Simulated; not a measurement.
# Co2Ga4, r2SCAN: a self-consistent calculation at fixed positions

Program: an electronic-structure code (development build), plane waves with its own PAW datasets. The cell is a known structure type with other elements put in, at an estimated volume. It was generated, and needn't be a real material.

## Input

Lengths are in Å, energies in eV and positions fractional. Keys for the starting density, mixing and convergence are left out.

```yaml
crystal:
  lattice:
    - [-2.822333, 2.822333, 2.465841]
    - [2.822333, -2.822333, 2.465841]
    - [2.822333, 2.822333, -2.465841]
  atoms:
    - { symbol: Co, position: [0.25, 0.25, 0.0] }
    - { symbol: Co, position: [0.75, 0.75, 0.0] }
    - { symbol: Ga, position: [0.666, 0.166, 0.832] }
    - { symbol: Ga, position: [0.166, 0.334, 0.5] }
    - { symbol: Ga, position: [0.334, 0.834, 0.168] }
    - { symbol: Ga, position: [0.834, 0.666, 0.5] }
kpoints:
  mp_grid: { grid: [5, 5, 5], shift: [0.0, 0.0, 0.0] }
magnetization:
  spin_polarized: false
scf:
  occupations: { method: fermi_dirac }
  lower_state_search: "off"
hamiltonian:
  pseudopotentials: { kind: paw }
  xc: r2scan
basis:
  ecutwfc: 500
```

## Result

- Free energy: -25424.5743 eV per cell, -4237.4291 eV per atom (its zero depends on the PAW datasets)
- Energy extrapolated to zero smearing: -25424.5101 eV per cell
- Valence electrons: 86
- k-points at the start of the run: 18
- Spin: not polarised

Electrons near each atom are the smooth valence density's integral over a sphere (radii in Å: Co 1.39, Ga 1.40). The spheres may overlap, only waves up to 11 Å⁻¹ are summed, and the values aren't ionic charges.

| Atom | Electrons |
|---|---|
| Co 1 | 17.29 |
| Co 2 | 17.29 |
| Ga 3 | 12.30 |
| Ga 4 | 12.30 |
| Ga 5 | 12.30 |
| Ga 6 | 12.30 |

Long-wave Fourier components of the smooth valence density, as its integral over the cell times exp(-iG·r), in electrons:

| h k l | d, Å | Re | Im |
|---|---|---|---|
| 0 0 1 | 3.991 | 18.1 | 0.00 |
| 1 -1 0 | 3.991 | 18.1 | 0.00 |
| 1 -1 1 | 2.822 | 7.21 | 0.00 |
| 1 -1 -1 | 2.822 | 7.21 | 0.00 |
| 1 1 -1 | 2.466 | 9.73 | 0.00 |
| 0 1 1 | 2.247 | 22.8 | 0.00 |
| 0 1 -2 | 2.247 | -22.8 | 0.00 |
| 1 0 1 | 2.247 | -22.8 | 0.00 |
| 1 0 -2 | 2.247 | 22.8 | 0.00 |
| 1 -2 0 | 2.247 | -22.8 | 0.00 |
| 1 -2 1 | 2.247 | 22.8 | 0.00 |
| 2 -1 0 | 2.247 | 22.8 | 0.00 |
| 2 -1 -1 | 2.247 | -22.8 | 0.00 |
| 0 2 -1 | 2.098 | -27.2 | 0.00 |

This state isn't known to be the ground state.
